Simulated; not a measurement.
# H4AuCa2, r2SCAN: a self-consistent calculation at fixed positions

Program: an electronic-structure code (development build), plane waves with its own PAW datasets. The cell is a known structure type with other elements put in, then strained and with its atoms displaced. It was generated, and needn't be a real material.

## Input

Lengths are in Å, energies in eV and positions fractional. Keys for the starting density, mixing and convergence are left out.

```yaml
crystal:
  lattice:
    - [-2.723788, 2.786987, 3.564062]
    - [2.712037, -2.741415, 3.519637]
    - [2.801831, 2.819457, -3.528744]
  atoms:
    - { symbol: H, position: [0.2106, 0.204166, 0.431941] }
    - { symbol: H, position: [0.205188, 0.759827, 0.990085] }
    - { symbol: H, position: [0.792516, 0.801509, 0.602634] }
    - { symbol: H, position: [0.794977, 0.195704, 0.995216] }
    - { symbol: Au, position: [0.983582, 0.991875, 0.992994] }
    - { symbol: Ca, position: [0.754269, 0.257426, 0.519543] }
    - { symbol: Ca, position: [0.216877, 0.74109, 0.474904] }
kpoints:
  mp_grid: { grid: [4, 4, 5], shift: [0.5, 0.5, 0.5] }
magnetization:
  spin_polarized: false
scf:
  occupations: { method: fermi_dirac }
  lower_state_search: "off"
hamiltonian:
  pseudopotentials: { kind: paw }
  xc: r2scan
basis:
  ecutwfc: 500
```

## Result

- Free energy: -16871.8331 eV per cell, -2410.2619 eV per atom (its zero depends on the PAW datasets)
- Energy extrapolated to zero smearing: -16871.7863 eV per cell
- Valence electrons: 43
- k-points at the start of the run: 40
- Spin: not polarised

Electrons near each atom are the smooth valence density's integral over a sphere (radii in Å: H 0.66, Au 1.40, Ca 1.40). The spheres may overlap, only waves up to 11 Å⁻¹ are summed, and the values aren't ionic charges.

| Atom | Electrons |
|---|---|
| H 1 | 0.66 |
| H 2 | 0.66 |
| H 3 | 0.75 |
| H 4 | 0.78 |
| Au 5 | 18.41 |
| Ca 6 | 8.35 |
| Ca 7 | 8.35 |

Long-wave Fourier components of the smooth valence density, as its integral over the cell times exp(-iG·r), in electrons:

| h k l | d, Å | Re | Im |
|---|---|---|---|
| 1 0 0 | 4.423 | 17.5 | 1.69 |
| 0 1 -1 | 4.368 | 14.3 | 0.21 |
| 1 0 -1 | 4.358 | 16.0 | 0.93 |
| 0 1 0 | 4.343 | 14.9 | 0.80 |
| 0 0 1 | 3.986 | 1.30 | 0.63 |
| 1 -1 0 | 3.876 | 1.22 | -0.20 |
| 1 1 -1 | 3.542 | 3.41 | 0.73 |
| 1 -1 1 | 2.802 | 18.8 | 2.40 |
| 1 -1 -1 | 2.756 | 18.8 | 0.90 |
| 1 1 0 | 2.656 | 20.2 | 2.73 |
| 1 1 -2 | 2.639 | 20.3 | 1.12 |
| 2 0 -1 | 2.629 | 20.0 | 3.42 |
| 0 2 -1 | 2.600 | 20.0 | 0.33 |
| 1 0 1 | 2.387 | 6.18 | 1.22 |

This state isn't known to be the ground state.
